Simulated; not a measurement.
# As2CaZn2, r2SCAN: a self-consistent calculation at fixed positions

Program: an electronic-structure code (development build), plane waves with its own PAW datasets. The cell is a known structure type with other elements put in, at an estimated volume, with no exact symmetry. It was generated, and needn't be a real material.

## Input

Lengths are in Å, energies in eV and positions fractional. Keys for the starting density, mixing and convergence are left out.

```yaml
crystal:
  lattice:
    - [4.23095642, 0.01345241, -0.01843092]
    - [-2.10382812, 3.73512339, -0.09086571]
    - [-0.03104261, -0.19464258, 6.95169327]
  atoms:
    - { symbol: As, position: [0.321969, 0.646643, 0.251685] }
    - { symbol: As, position: [0.673291, 0.341227, 0.739019] }
    - { symbol: Ca, position: [0.004004, 0.004286, 0.99453] }
    - { symbol: Zn, position: [0.312028, 0.640819, 0.632465] }
    - { symbol: Zn, position: [0.671351, 0.346529, 0.380743] }
kpoints:
  mp_grid: { grid: [5, 5, 3], shift: [0.0, 0.5, 0.0] }
magnetization:
  spin_polarized: false
scf:
  occupations: { method: fermi_dirac }
  lower_state_search: "off"
hamiltonian:
  pseudopotentials: { kind: paw }
  xc: r2scan
basis:
  ecutwfc: 500
```

## Result

- Free energy: -18205.9822 eV per cell, -3641.1964 eV per atom (its zero depends on the PAW datasets)
- Energy extrapolated to zero smearing: -18205.9820 eV per cell
- Valence electrons: 64
- k-points at the start of the run: 38
- Spin: not polarised

Electrons near each atom are the smooth valence density's integral over a sphere (radii in Å: As 1.40, Ca 1.40, Zn 1.40). The spheres may overlap, only waves up to 11 Å⁻¹ are summed, and the values aren't ionic charges.

| Atom | Electrons |
|---|---|
| As 1 | 14.21 |
| As 2 | 14.28 |
| Ca 3 | 8.38 |
| Zn 4 | 11.19 |
| Zn 5 | 11.19 |

Long-wave Fourier components of the smooth valence density, as the integral over the cell of the density times exp(-iG·r), in electrons:

| h k l | d, Å | Re | Im |
|---|---|---|---|
| 0 0 1 | 6.944 | -8.01 | 0.87 |
| 0 1 0 | 3.737 | -17.9 | -1.13 |
| 1 0 0 | 3.691 | -11.7 | -0.73 |
| 1 -1 0 | 3.673 | -12.9 | 0.16 |
| 0 0 2 | 3.472 | -16.0 | -0.83 |
| 0 1 -1 | 3.369 | 6.38 | 0.91 |
| 1 0 -1 | 3.307 | 19.6 | -1.21 |
| 1 -1 1 | 3.273 | 19.8 | 0.49 |
| 1 -1 -1 | 3.221 | 4.32 | 1.68 |
| 0 1 1 | 3.219 | 21.1 | 1.24 |
| 1 0 1 | 3.214 | 3.85 | -0.60 |
| 0 1 -2 | 2.616 | 4.36 | -2.23 |
| 1 0 -2 | 2.574 | 25.6 | 1.12 |
| 1 -1 2 | 2.548 | 25.6 | -0.35 |

This state isn't known to be the ground state.
